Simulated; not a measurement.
# Ti2O4, PBE with spin-orbit coupling: a self-consistent calculation at fixed positions

Program: an electronic-structure code (development build), plane waves with its own PAW datasets. The cell is strained, with displaced atoms. It was generated, and needn't be a real material.

## Input

Lengths are in Å, energies in eV and positions fractional. Keys for the starting density, mixing and convergence are left out.

```yaml
crystal:
  lattice:
    - [-1.91838472, 1.93320589, 4.81001857]
    - [1.94386509, -1.912331, 4.81184914]
    - [1.90154513, 1.89549141, -4.8017213]
  atoms:
    - { symbol: Ti, position: [0.00244051, 0.01217676, 0.01449844], spin: 1, spin_axis: [0.34565, 0.34455, -0.87282] }
    - { symbol: Ti, position: [0.74345302, 0.23789908, 0.47691523], spin: 1, spin_axis: [0.34565, 0.34455, -0.87282] }
    - { symbol: O, position: [0.18328442, 0.19165781, 0.00451034] }
    - { symbol: O, position: [0.92791687, 0.43272778, 0.50123005] }
    - { symbol: O, position: [0.56548627, 0.06195739, 0.48689111] }
    - { symbol: O, position: [0.81189348, 0.81759662, 0.98450301] }
kpoints:
  mp_grid: { grid: [5, 5, 7], shift: [0.5, 0.0, 0.5] }
magnetization:
  noncollinear: true
  spin_orbit: true
scf:
  occupations: { method: fermi_dirac }
hamiltonian:
  pseudopotentials: { kind: paw_fr }
  xc: pbe
basis:
  ecutwfc: 420
```

## Result

- Free energy: -7274.5464 eV per cell, -1212.4244 eV per atom (its zero depends on the PAW datasets)
- Energy extrapolated to zero smearing: -7274.5464 eV per cell
- Valence electrons: 48
- k-points at the start of the run: 175
- Spin: spinor wavefunctions, with every site's spin moment under 0.01 μB

Electrons near each atom are the smooth valence density's integral over a sphere (radii in Å: Ti 1.40, O 0.95). The spheres may overlap, only waves up to 11 Å⁻¹ are summed, and the values aren't ionic charges.

| Atom | Electrons |
|---|---|
| Ti 1 | 12.54 |
| Ti 2 | 12.66 |
| O 3 | 5.82 |
| O 4 | 5.87 |
| O 5 | 5.84 |
| O 6 | 5.86 |

Long-wave Fourier components of the smooth valence density, as its integral over the cell times exp(-iG·r), in electrons:

| h k l | d, Å | Re | Im |
|---|---|---|---|
| 1 1 -1 | 4.811 | -0.17 | 0.59 |
| 0 1 0 | 3.577 | 12.5 | -12.7 |
| 1 0 -1 | 3.564 | 11.6 | -12.0 |
| 1 0 0 | 3.563 | 11.5 | 12.1 |
| 0 1 -1 | 3.552 | 13.0 | 12.2 |
| 1 -1 0 | 2.725 | -0.02 | 1.00 |
| 0 0 1 | 2.701 | 0.03 | -1.60 |
| 1 2 -1 | 2.469 | -1.54 | -1.35 |
| 2 1 -1 | 2.464 | -1.49 | 1.68 |
| 2 1 -2 | 2.457 | -0.88 | -0.68 |
| 1 2 -2 | 2.453 | -1.90 | 2.50 |
| 2 2 -2 | 2.405 | 9.04 | -0.22 |
| 0 2 -1 | 2.372 | 1.94 | 0.15 |
| 2 0 -1 | 2.370 | 2.25 | -0.01 |

This state isn't known to be the ground state.
